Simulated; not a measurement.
# Te6Ce2, PBE: a self-consistent calculation at fixed positions

Program: an electronic-structure code (development build), plane waves with its own PAW datasets. The cell matches entry 4124101 of the Crystallography Open Database, at 1.008 times its volume per atom.

## Input

Lengths are in Å, energies in eV and positions fractional. Keys for the starting density, mixing and convergence are left out.

```yaml
crystal:
  lattice:
    - [2.19232392, 13.02049509, 0.0]
    - [2.19232392, -13.02049509, 0.0]
    - [0.0, 0.0, -4.39637846]
  atoms:
    - { symbol: Te, position: [0.99311, 0.85369, 0.25] }
    - { symbol: Te, position: [0.85369, 0.99311, 0.75] }
    - { symbol: Ce, position: [0.08891, 0.75109, 0.75] }
    - { symbol: Ce, position: [0.75109, 0.08891, 0.25] }
    - { symbol: Te, position: [0.35218, 0.49222, 0.25] }
    - { symbol: Te, position: [0.49222, 0.35218, 0.75] }
    - { symbol: Te, position: [0.21373, 0.62207, 0.75] }
    - { symbol: Te, position: [0.62207, 0.21373, 0.25] }
kpoints:
  mp_grid: { grid: [4, 4, 4], shift: [0.0, 0.0, 0.0] }
magnetization:
  spin_polarized: true
scf:
  occupations: { method: fermi_dirac }
hamiltonian:
  pseudopotentials: { kind: paw }
  xc: pbe
basis:
  ecutwfc: 420
```

## Result

- Free energy: -55038.9321 eV per cell, -6879.8665 eV per atom (its zero depends on the PAW datasets)
- Energy extrapolated to zero smearing: -55038.7003 eV per cell
- Valence electrons: 120
- k-points at the start of the run: 21
- Spin: collinear
- Total spin moment of the cell: about 1.6 μB

Electrons near each atom are the smooth valence density's integral over a sphere (radii in Å: Te 1.40, Ce 1.40). The spheres may overlap, only waves up to 11 Å⁻¹ are summed, and the values aren't ionic charges. The spin moments are the program's own, from other spheres that don't overlap.

| Atom | Electrons | Spin moment, μB |
|---|---|---|
| Te 1 | 14.02 | 0.00 |
| Te 2 | 14.02 | 0.00 |
| Ce 3 | 9.27 | 0.82 |
| Ce 4 | 9.27 | 0.82 |
| Te 5 | 14.02 | 0.00 |
| Te 6 | 14.02 | 0.00 |
| Te 7 | 14.20 | -0.03 |
| Te 8 | 14.20 | -0.03 |

Long-wave Fourier components of the smooth valence density, as its integral over the cell times exp(-iG·r), in electrons:

| h k l | d, Å | Re | Im |
|---|---|---|---|
| 1 -1 0 | 13.021 | 1.70 | 0.00 |
| 2 -2 0 | 6.510 | -7.38 | 0.00 |
| 3 -3 0 | 4.340 | -23.7 | 0.00 |
| 0 1 0 | 4.324 | 0.24 | -0.16 |
| 1 0 0 | 4.324 | 0.24 | -0.16 |
| 1 -1 1 | 4.165 | -1.06 | 0.00 |
| 1 -1 -1 | 4.165 | 1.06 | 0.00 |
| 1 -2 0 | 3.914 | 3.89 | -2.35 |
| 2 -1 0 | 3.914 | 3.89 | 2.35 |
| 2 -2 1 | 3.643 | 9.27 | 0.00 |
| 2 -2 -1 | 3.643 | -9.27 | 0.00 |
| 3 -2 0 | 3.354 | -12.4 | -7.05 |
| 2 -3 0 | 3.354 | -12.4 | 7.05 |
| 4 -4 0 | 3.255 | -56.5 | 0.00 |

This state isn't known to be the ground state. An open f shell has many self-consistent states, and a run often ends in a higher one.
